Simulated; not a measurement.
# Li12Au4, a composed functional: a self-consistent calculation at fixed positions

Program: an electronic-structure code (development build), plane waves with its own PAW datasets. The cell is a slab in vacuum. It was generated, and needn't be a real material.

## Input

Lengths are in Å, energies in eV and positions fractional. Keys for the starting density, mixing and convergence are left out.

```yaml
crystal:
  lattice:
    - [4.559826, 0.0, 0.0]
    - [-2.201594, -3.937949, 0.0]
    - [0.0, 0.0, 26.718603]
  atoms:
    - { symbol: Li, position: [0.305006, 0.582271, 0.053704] }
    - { symbol: Li, position: [0.671004, 0.299859, 0.18666] }
    - { symbol: Li, position: [0.010932, 0.908406, 0.317714] }
    - { symbol: Li, position: [0.300212, 0.566133, 0.464097] }
    - { symbol: Li, position: [0.996908, 0.915071, 0.121975] }
    - { symbol: Li, position: [0.337754, 0.517479, 0.259482] }
    - { symbol: Li, position: [0.625228, 0.238264, 0.396526] }
    - { symbol: Li, position: [0.912674, 0.785393, 0.541341] }
    - { symbol: Li, position: [0.658692, 0.248222, 0.086345] }
    - { symbol: Li, position: [0.970099, 0.912523, 0.222699] }
    - { symbol: Li, position: [0.367926, 0.529438, 0.363666] }
    - { symbol: Li, position: [0.578054, 0.170398, 0.487328] }
    - { symbol: Au, position: [0.989609, 0.913667, 0.023467] }
    - { symbol: Au, position: [0.336909, 0.580917, 0.159629] }
    - { symbol: Au, position: [0.650161, 0.243325, 0.296693] }
    - { symbol: Au, position: [0.945431, 0.82111, 0.436374] }
kpoints:
  mp_grid: { grid: [5, 5, 1], shift: [0.0, 0.5, 0.0] }
magnetization:
  spin_polarized: false
scf:
  occupations: { method: fermi_dirac }
  lower_state_search: "off"
hamiltonian:
  pseudopotentials: { kind: paw }
  xc: { exchange: r2scan, correlation: pbesol }
basis:
  ecutwfc: 500
```

## Result

- Free energy: -55178.7471 eV per cell, -3448.6717 eV per atom (its zero depends on the PAW datasets)
- Energy extrapolated to zero smearing: -55178.6665 eV per cell
- Valence electrons: 112
- k-points at the start of the run: 13
- Spin: not polarised

Electrons near each atom are the smooth valence density's integral over a sphere (radii in Å: Li 1.40, Au 1.40). The spheres may overlap, only waves up to 11 Å⁻¹ are summed, and the values aren't ionic charges.

| Atom | Electrons |
|---|---|
| Li 1 | 2.64 |
| Li 2 | 2.78 |
| Li 3 | 2.75 |
| Li 4 | 2.78 |
| Li 5 | 2.74 |
| Li 6 | 2.81 |
| Li 7 | 2.80 |
| Li 8 | 2.36 |
| Li 9 | 2.50 |
| Li 10 | 2.57 |
| Li 11 | 2.56 |
| Li 12 | 2.59 |
| Au 13 | 17.79 |
| Au 14 | 17.84 |
| Au 15 | 17.85 |
| Au 16 | 17.84 |

Long-wave Fourier components of the smooth valence density, as its integral over the cell times exp(-iG·r), in electrons:

| h k l | d, Å | Re | Im |
|---|---|---|---|
| 0 0 1 | 26.719 | 0.69 | -64.2 |
| 0 0 2 | 13.359 | 9.91 | -0.41 |
| 0 0 3 | 8.906 | 0.89 | -20.1 |
| 0 0 4 | 6.680 | 10.7 | 2.46 |
| 0 0 5 | 5.344 | 3.71 | -13.7 |
| 0 0 6 | 4.453 | 14.6 | 13.9 |
| 1 0 0 | 3.980 | 10.5 | 5.17 |
| 0 1 0 | 3.938 | 4.84 | 12.7 |
| 1 0 1 | 3.937 | 4.51 | -5.86 |
| 1 0 -1 | 3.937 | -0.19 | -20.0 |
| 1 -1 0 | 3.912 | 13.2 | -12.1 |
| 0 1 1 | 3.896 | -2.28 | 8.98 |
| 0 1 -1 | 3.896 | 2.93 | -3.68 |
| 1 -1 1 | 3.871 | 5.29 | 15.3 |

This state isn't known to be the ground state.
